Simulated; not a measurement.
# Nb2S2P, a composed functional: a self-consistent calculation at fixed positions

Program: an electronic-structure code (development build), plane waves with its own PAW datasets. The cell is a known structure type with other elements put in, at an estimated volume. It was generated, and needn't be a real material.

## Input

Lengths are in Å, energies in eV and positions fractional. Keys for the starting density, mixing and convergence are left out.

```yaml
crystal:
  lattice:
    - [3.45715305, 0.0, 0.0]
    - [-1.72857653, 2.99398527, 0.0]
    - [0.0, 0.0, 9.03893724]
  atoms:
    - { symbol: Nb, position: [0.3333, 0.6667, 0.141] }
    - { symbol: Nb, position: [0.6667, 0.3333, 0.859] }
    - { symbol: S, position: [0.3333, 0.6667, 0.667] }
    - { symbol: S, position: [0.6667, 0.3333, 0.333] }
    - { symbol: P, position: [0.0, 0.0, 0.0] }
kpoints:
  mp_grid: { grid: [6, 6, 2], shift: [0.0, 0.0, 0.0] }
magnetization:
  spin_polarized: false
scf:
  occupations: { method: fermi_dirac }
  lower_state_search: "off"
hamiltonian:
  pseudopotentials: { kind: paw }
  xc:
    exchange: { pbe: { weight: 1.0, kappa: 0.571, mu: 0.2125 } }
    correlation: pbe
basis:
  ecutwfc: 420
```

## Result

- Free energy: -11638.2633 eV per cell, -2327.6527 eV per atom (its zero depends on the PAW datasets)
- Energy extrapolated to zero smearing: -11638.2241 eV per cell
- Valence electrons: 43
- k-points at the start of the run: 26
- Spin: not polarised

Electrons near each atom are the smooth valence density's integral over a sphere (radii in Å: Nb 1.40, S 1.32, P 1.39). The spheres may overlap, only waves up to 11 Å⁻¹ are summed, and the values aren't ionic charges.

| Atom | Electrons |
|---|---|
| Nb 1 | 11.56 |
| Nb 2 | 11.56 |
| S 3 | 5.20 |
| S 4 | 5.20 |
| P 5 | 5.69 |

Long-wave Fourier components of the smooth valence density, as its integral over the cell times exp(-iG·r), in electrons:

| h k l | d, Å | Re | Im |
|---|---|---|---|
| 0 0 1 | 9.039 | 14.0 | 0.00 |
| 0 0 2 | 4.519 | -4.67 | 0.00 |
| 0 0 3 | 3.013 | -4.82 | 0.00 |
| 0 1 0 | 2.994 | -7.49 | 0.00 |
| 1 0 0 | 2.994 | -7.49 | 0.00 |
| 1 -1 0 | 2.994 | -7.50 | 0.00 |
| 0 1 1 | 2.842 | 3.68 | 0.00 |
| 0 1 -1 | 2.842 | -6.20 | 0.00 |
| 1 0 1 | 2.842 | -6.20 | 0.00 |
| 1 0 -1 | 2.842 | 3.68 | 0.00 |
| 1 -1 1 | 2.842 | 3.67 | 0.00 |
| 1 -1 -1 | 2.842 | -6.20 | 0.00 |
| 0 1 2 | 2.496 | 14.7 | 0.00 |
| 0 1 -2 | 2.496 | -8.60 | 0.00 |

This state isn't known to be the ground state.
